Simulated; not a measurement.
# SnF3Mn, PBE: a self-consistent calculation at fixed positions

Program: an electronic-structure code (development build), plane waves with its own PAW datasets. The cell is a known structure type with other elements put in, at an estimated volume. It was generated, and needn't be a real material.

## Input

Lengths are in Å, energies in eV and positions fractional. Keys for the starting density, mixing and convergence are left out.

```yaml
crystal:
  lattice:
    - [4.7157, 0.0, 0.0]
    - [0.0, 4.7157, 0.0]
    - [0.0, 0.0, 4.7157]
  atoms:
    - { symbol: Sn, position: [0.5, 0.5, 0.5] }
    - { symbol: F, position: [0.0, 0.5, 0.5] }
    - { symbol: F, position: [0.5, 0.0, 0.5] }
    - { symbol: F, position: [0.5, 0.5, 0.0] }
    - { symbol: Mn, position: [0.0, 0.0, 0.0] }
kpoints:
  mp_grid: { grid: [4, 4, 4], shift: [0.5, 0.5, 0.5] }
magnetization:
  spin_polarized: false
scf:
  occupations: { method: fermi_dirac }
  lower_state_search: "off"
hamiltonian:
  pseudopotentials: { kind: paw }
  xc: pbe
basis:
  ecutwfc: 420
```

## Result

- Free energy: -12342.3718 eV per cell, -2468.4744 eV per atom (its zero depends on the PAW datasets)
- Energy extrapolated to zero smearing: -12342.0411 eV per cell
- Valence electrons: 50
- k-points at the start of the run: 4
- Spin: not polarised

Electrons near each atom are the smooth valence density's integral over a sphere (radii in Å: Sn 1.40, F 0.96, Mn 1.40). The spheres may overlap, only waves up to 11 Å⁻¹ are summed, and the values aren't ionic charges.

| Atom | Electrons |
|---|---|
| Sn 1 | 11.95 |
| F 2 | 6.64 |
| F 3 | 6.64 |
| F 4 | 6.64 |
| Mn 5 | 13.58 |

Long-wave Fourier components of the smooth valence density, as its integral over the cell times exp(-iG·r), in electrons:

| h k l | d, Å | Re | Im |
|---|---|---|---|
| 0 0 1 | 4.716 | -4.64 | 0.00 |
| 0 1 0 | 4.716 | -4.64 | 0.00 |
| 1 0 0 | 4.716 | -4.64 | 0.00 |
| 0 1 1 | 3.334 | 13.9 | 0.00 |
| 0 1 -1 | 3.334 | 13.9 | 0.00 |
| 1 0 1 | 3.334 | 13.9 | 0.00 |
| 1 0 -1 | 3.334 | 13.9 | 0.00 |
| 1 1 0 | 3.334 | 13.9 | 0.00 |
| 1 -1 0 | 3.334 | 13.9 | 0.00 |
| 1 1 1 | 2.723 | 18.0 | 0.00 |
| 1 1 -1 | 2.723 | 18.0 | 0.00 |
| 1 -1 1 | 2.723 | 18.0 | 0.00 |
| 1 -1 -1 | 2.723 | 18.0 | 0.00 |
| 0 0 2 | 2.358 | 29.4 | 0.00 |

This state isn't known to be the ground state.
